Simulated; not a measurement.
# Cr2S2C8, r2SCAN: a self-consistent calculation at fixed positions

Program: an electronic-structure code (development build), plane waves with its own PAW datasets. The cell is a known structure type with other elements put in, at an estimated volume. It was generated, and needn't be a real material.

## Input

Lengths are in Å, energies in eV and positions fractional. Keys for the starting density, mixing and convergence are left out.

```yaml
crystal:
  lattice:
    - [2.47796874, 3.77202548, 0.0]
    - [2.47796874, -3.77202548, 0.0]
    - [0.0, 0.0, -6.20064158]
  atoms:
    - { symbol: Cr, position: [0.0, 0.0, 0.0] }
    - { symbol: Cr, position: [0.0, 0.0, 0.5] }
    - { symbol: S, position: [0.35104, 0.64896, 0.75] }
    - { symbol: S, position: [0.64896, 0.35104, 0.25] }
    - { symbol: C, position: [0.24966, 0.75034, 0.93736] }
    - { symbol: C, position: [0.75034, 0.24966, 0.43736] }
    - { symbol: C, position: [0.75034, 0.24966, 0.06264] }
    - { symbol: C, position: [0.24966, 0.75034, 0.56264] }
    - { symbol: C, position: [0.69639, 0.77147, 0.75] }
    - { symbol: C, position: [0.30361, 0.22853, 0.25] }
    - { symbol: C, position: [0.77147, 0.69639, 0.25] }
    - { symbol: C, position: [0.22853, 0.30361, 0.75] }
kpoints:
  mp_grid: { grid: [4, 4, 3], shift: [0.0, 0.0, 0.0] }
magnetization:
  spin_polarized: false
scf:
  occupations: { method: fermi_dirac }
  lower_state_search: "off"
hamiltonian:
  pseudopotentials: { kind: paw }
  xc: r2scan
basis:
  ecutwfc: 500
```

## Result

- Free energy: -10550.4303 eV per cell, -879.2025 eV per atom (its zero depends on the PAW datasets)
- Energy extrapolated to zero smearing: -10550.3151 eV per cell
- Valence electrons: 72
- k-points at the start of the run: 14
- Spin: not polarised

Electrons near each atom are the smooth valence density's integral over a sphere (radii in Å: Cr 1.40, S 1.32, C 1.06). The spheres may overlap, only waves up to 11 Å⁻¹ are summed, and the values aren't ionic charges.

| Atom | Electrons |
|---|---|
| Cr 1 | 14.33 |
| Cr 2 | 14.33 |
| S 3 | 9.66 |
| S 4 | 9.66 |
| C 5 | 4.37 |
| C 6 | 4.37 |
| C 7 | 4.37 |
| C 8 | 4.37 |
| C 9 | 4.37 |
| C 10 | 4.37 |
| C 11 | 4.37 |
| C 12 | 4.37 |

Long-wave Fourier components of the smooth valence density, as its integral over the cell times exp(-iG·r), in electrons:

| h k l | d, Å | Re | Im |
|---|---|---|---|
| 0 1 0 | 4.142 | 16.5 | 0.00 |
| 1 0 0 | 4.142 | 16.5 | 0.00 |
| 1 -1 0 | 3.772 | 17.9 | 0.00 |
| 0 1 1 | 3.444 | -9.36 | 0.00 |
| 0 1 -1 | 3.444 | 9.36 | 0.00 |
| 1 0 1 | 3.444 | 9.36 | 0.00 |
| 1 0 -1 | 3.444 | -9.36 | 0.00 |
| 1 -1 1 | 3.223 | -10.0 | 0.00 |
| 1 -1 -1 | 3.223 | 10.0 | 0.00 |
| 0 0 2 | 3.100 | 10.7 | 0.00 |
| 0 1 2 | 2.482 | 19.1 | 0.00 |
| 0 1 -2 | 2.482 | 19.1 | 0.00 |
| 1 0 2 | 2.482 | 19.1 | 0.00 |
| 1 0 -2 | 2.482 | 19.1 | 0.00 |

This state isn't known to be the ground state.
